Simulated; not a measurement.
# Sr2Ag2As2, r2SCAN: a self-consistent calculation at fixed positions

Program: an electronic-structure code (development build), plane waves with its own PAW datasets. The cell is disordered. It was generated, and needn't be a real material.

## Input

Lengths are in Å, energies in eV and positions fractional. Keys for the starting density, mixing and convergence are left out.

```yaml
crystal:
  lattice:
    - [5.127607, -0.812482, 0.837307]
    - [-0.235347, 5.233752, -0.689949]
    - [0.373404, 0.152403, 5.958928]
  atoms:
    - { symbol: Sr, position: [0.218101, 0.244695, 0.256737] }
    - { symbol: Sr, position: [0.43196, 0.601565, 0.794732] }
    - { symbol: Ag, position: [0.881522, 0.673357, 0.281629] }
    - { symbol: Ag, position: [0.738279, 0.151704, 0.665321] }
    - { symbol: As, position: [0.1704, 0.038444, 0.767134] }
    - { symbol: As, position: [0.409486, 0.807134, 0.361387] }
kpoints:
  mp_grid: { grid: [4, 4, 3], shift: [0.5, 0.5, 0.0] }
magnetization:
  spin_polarized: false
scf:
  occupations: { method: fermi_dirac }
  lower_state_search: "off"
hamiltonian:
  pseudopotentials: { kind: paw }
  xc: r2scan
basis:
  ecutwfc: 500
```

## Result

- Free energy: -32049.0655 eV per cell, -5341.5109 eV per atom (its zero depends on the PAW datasets)
- Energy extrapolated to zero smearing: -32049.0289 eV per cell
- Valence electrons: 88
- k-points at the start of the run: 24
- Spin: not polarised

Electrons near each atom are the smooth valence density's integral over a sphere (radii in Å: Sr 1.40, Ag 1.40, As 1.40). The spheres may overlap, only waves up to 11 Å⁻¹ are summed, and the values aren't ionic charges.

| Atom | Electrons |
|---|---|
| Sr 1 | 8.13 |
| Sr 2 | 8.11 |
| Ag 3 | 18.03 |
| Ag 4 | 18.04 |
| As 5 | 14.08 |
| As 6 | 14.14 |

Long-wave Fourier components of the smooth valence density, as the integral over the cell of the density times exp(-iG·r), in electrons:

| h k l | d, Å | Re | Im |
|---|---|---|---|
| 0 0 1 | 5.820 | -17.3 | 0.73 |
| 0 1 0 | 5.147 | 13.4 | 7.26 |
| 1 0 0 | 5.031 | 1.03 | -1.03 |
| 1 0 1 | 4.245 | 2.89 | -12.4 |
| 1 -1 0 | 4.022 | -1.45 | -1.97 |
| 0 1 -1 | 3.984 | -30.9 | -20.1 |
| 0 1 1 | 3.739 | 19.1 | 14.5 |
| 1 -1 1 | 3.688 | 2.40 | -7.58 |
| 1 0 -1 | 3.480 | 4.43 | -2.21 |
| 1 1 0 | 3.285 | 2.66 | -9.90 |
| 1 -1 -1 | 3.027 | 20.0 | -2.73 |
| 1 1 1 | 2.976 | -3.05 | 29.8 |
| 0 0 2 | 2.910 | -36.9 | 8.65 |
| 1 0 2 | 2.768 | 7.15 | -3.27 |

This state isn't known to be the ground state.
